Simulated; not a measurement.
# Ge2N2Br2, a composed functional: a self-consistent calculation at fixed positions

Program: an electronic-structure code (development build), plane waves with its own PAW datasets. The cell is a known structure type with other elements put in, at an estimated volume, with no exact symmetry. It was generated, and needn't be a real material.

## Input

Lengths are in Å, energies in eV and positions fractional. Keys for the starting density, mixing and convergence are left out.

```yaml
crystal:
  lattice:
    - [4.05407939, 0.24478351, -0.01340714]
    - [0.21296648, 3.41796662, 0.05869549]
    - [-0.02834236, 0.14261599, 8.53900564]
  atoms:
    - { symbol: Ge, position: [0.027984, 0.421895, 0.114785] }
    - { symbol: Ge, position: [0.466828, 0.061677, 0.9164] }
    - { symbol: "N", position: [0.023177, 0.02624, 0.940551] }
    - { symbol: "N", position: [0.479769, 0.497757, 0.015552] }
    - { symbol: Br, position: [0.086257, 0.064564, 0.328521] }
    - { symbol: Br, position: [0.496545, 0.495054, 0.688509] }
kpoints:
  mp_grid: { grid: [5, 5, 2], shift: [0.0, 0.5, 0.0] }
magnetization:
  spin_polarized: false
scf:
  occupations: { method: fermi_dirac, width: 0.0993 }
  lower_state_search: "off"
hamiltonian:
  pseudopotentials: { kind: paw }
  xc: { exchange: { pbe: 0.46, rpw86: 0.54 }, correlation: pbesol }
basis:
  ecutwfc: 420
```

## Result

- Free energy: -15024.5471 eV per cell, -2504.0912 eV per atom (its zero depends on the PAW datasets)
- Energy extrapolated to zero smearing: -15024.5319 eV per cell
- Valence electrons: 52
- k-points at the start of the run: 26
- Spin: not polarised

Electrons near each atom are the smooth valence density's integral over a sphere (radii in Å: Ge 1.40, N 1.02, Br 1.40). The spheres may overlap, only waves up to 11 Å⁻¹ are summed, and the values aren't ionic charges.

| Atom | Electrons |
|---|---|
| Ge 1 | 13.23 |
| Ge 2 | 13.93 |
| N 3 | 4.85 |
| N 4 | 4.98 |
| Br 5 | 6.20 |
| Br 6 | 6.10 |

Long-wave Fourier components of the smooth valence density, as its integral over the cell times exp(-iG·r), in electrons:

| h k l | d, Å | Re | Im |
|---|---|---|---|
| 0 0 1 | 8.535 | 25.1 | -0.40 |
| 0 0 2 | 4.268 | 8.42 | 1.15 |
| 1 0 0 | 4.031 | -0.48 | -7.55 |
| 1 0 -1 | 3.659 | 0.23 | 13.2 |
| 1 0 1 | 3.631 | -2.99 | -19.8 |
| 0 1 0 | 3.397 | -0.01 | -10.9 |
| 0 1 1 | 3.195 | -1.10 | -0.22 |
| 0 1 -1 | 3.120 | 2.88 | -13.1 |
| 1 0 -2 | 2.945 | -4.98 | 9.40 |
| 1 0 2 | 2.916 | -2.18 | -11.7 |
| 0 0 3 | 2.845 | 4.32 | 2.77 |
| 1 1 0 | 2.770 | -7.51 | -3.57 |
| 0 1 2 | 2.704 | 2.56 | 19.1 |
| 1 1 1 | 2.652 | -13.4 | 2.49 |

This state isn't known to be the ground state.
